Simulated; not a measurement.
# Nb12Tl4, r2SCAN: a self-consistent calculation at fixed positions

Program: an electronic-structure code (development build), plane waves with its own PAW datasets. The cell is a slab in vacuum. It was generated, and needn't be a real material.

## Input

Lengths are in Å, energies in eV and positions fractional. Keys for the starting density, mixing and convergence are left out.

```yaml
crystal:
  lattice:
    - [4.480605, 0.0, 0.0]
    - [-0.081958, 4.278083, 0.0]
    - [0.0, 0.0, 28.999146]
  atoms:
    - { symbol: Nb, position: [0.470469, 0.525312, 0.043317] }
    - { symbol: Nb, position: [0.478786, 0.47526, 0.182033] }
    - { symbol: Nb, position: [0.563373, 0.545754, 0.330036] }
    - { symbol: Nb, position: [0.474296, 0.555275, 0.471173] }
    - { symbol: Nb, position: [0.986873, 0.544918, 0.111349] }
    - { symbol: Nb, position: [0.984507, 0.567946, 0.24833] }
    - { symbol: Nb, position: [0.98084, 0.526401, 0.40466] }
    - { symbol: Nb, position: [0.026771, 0.592992, 0.535067] }
    - { symbol: Nb, position: [0.486435, 0.006321, 0.102584] }
    - { symbol: Nb, position: [0.466712, 0.067135, 0.251666] }
    - { symbol: Nb, position: [0.500816, 0.043088, 0.401931] }
    - { symbol: Nb, position: [0.490561, 0.095593, 0.547263] }
    - { symbol: Tl, position: [0.97863, 0.004457, 0.037952] }
    - { symbol: Tl, position: [0.008982, 0.047085, 0.187594] }
    - { symbol: Tl, position: [0.965684, 0.983945, 0.32824] }
    - { symbol: Tl, position: [0.04619, 0.076224, 0.461867] }
kpoints:
  mp_grid: { grid: [4, 4, 1], shift: [0.0, 0.0, 0.0] }
magnetization:
  spin_polarized: false
scf:
  occupations: { method: fermi_dirac }
  lower_state_search: "off"
hamiltonian:
  pseudopotentials: { kind: paw }
  xc: r2scan
basis:
  ecutwfc: 500
```

## Result

- Free energy: -100586.2205 eV per cell, -6286.6388 eV per atom (its zero depends on the PAW datasets)
- Energy extrapolated to zero smearing: -100585.9295 eV per cell
- Valence electrons: 208
- k-points at the start of the run: 10
- Spin: not polarised

Electrons near each atom are the smooth valence density's integral over a sphere (radii in Å: Nb 1.40, Tl 1.40). The spheres may overlap, only waves up to 11 Å⁻¹ are summed, and the values aren't ionic charges.

| Atom | Electrons |
|---|---|
| Nb 1 | 11.24 |
| Nb 2 | 11.34 |
| Nb 3 | 11.28 |
| Nb 4 | 11.38 |
| Nb 5 | 11.23 |
| Nb 6 | 11.29 |
| Nb 7 | 11.40 |
| Nb 8 | 11.14 |
| Nb 9 | 11.35 |
| Nb 10 | 11.30 |
| Nb 11 | 11.35 |
| Nb 12 | 11.03 |
| Tl 13 | 11.48 |
| Tl 14 | 11.71 |
| Tl 15 | 11.62 |
| Tl 16 | 11.78 |

Long-wave Fourier components of the smooth valence density, as its integral over the cell times exp(-iG·r), in electrons:

| h k l | d, Å | Re | Im |
|---|---|---|---|
| 0 0 1 | 28.999 | -28.2 | -108 |
| 0 0 2 | 14.500 | 25.0 | -12.6 |
| 0 0 3 | 9.666 | -22.3 | -25.3 |
| 0 0 4 | 7.250 | 12.9 | -15.1 |
| 0 0 5 | 5.800 | -3.81 | -11.1 |
| 0 0 6 | 4.833 | -7.40 | -24.2 |
| 1 0 0 | 4.480 | 0.77 | -2.90 |
| 1 0 1 | 4.427 | 2.36 | -0.64 |
| 1 0 -1 | 4.427 | -2.53 | 3.39 |
| 1 0 2 | 4.280 | -7.99 | -3.95 |
| 1 0 -2 | 4.280 | 5.28 | -9.02 |
| 0 1 0 | 4.278 | 0.02 | 0.67 |
| 0 1 1 | 4.232 | 1.93 | 1.61 |
| 0 1 -1 | 4.232 | 0.99 | 1.13 |

This state isn't known to be the ground state.
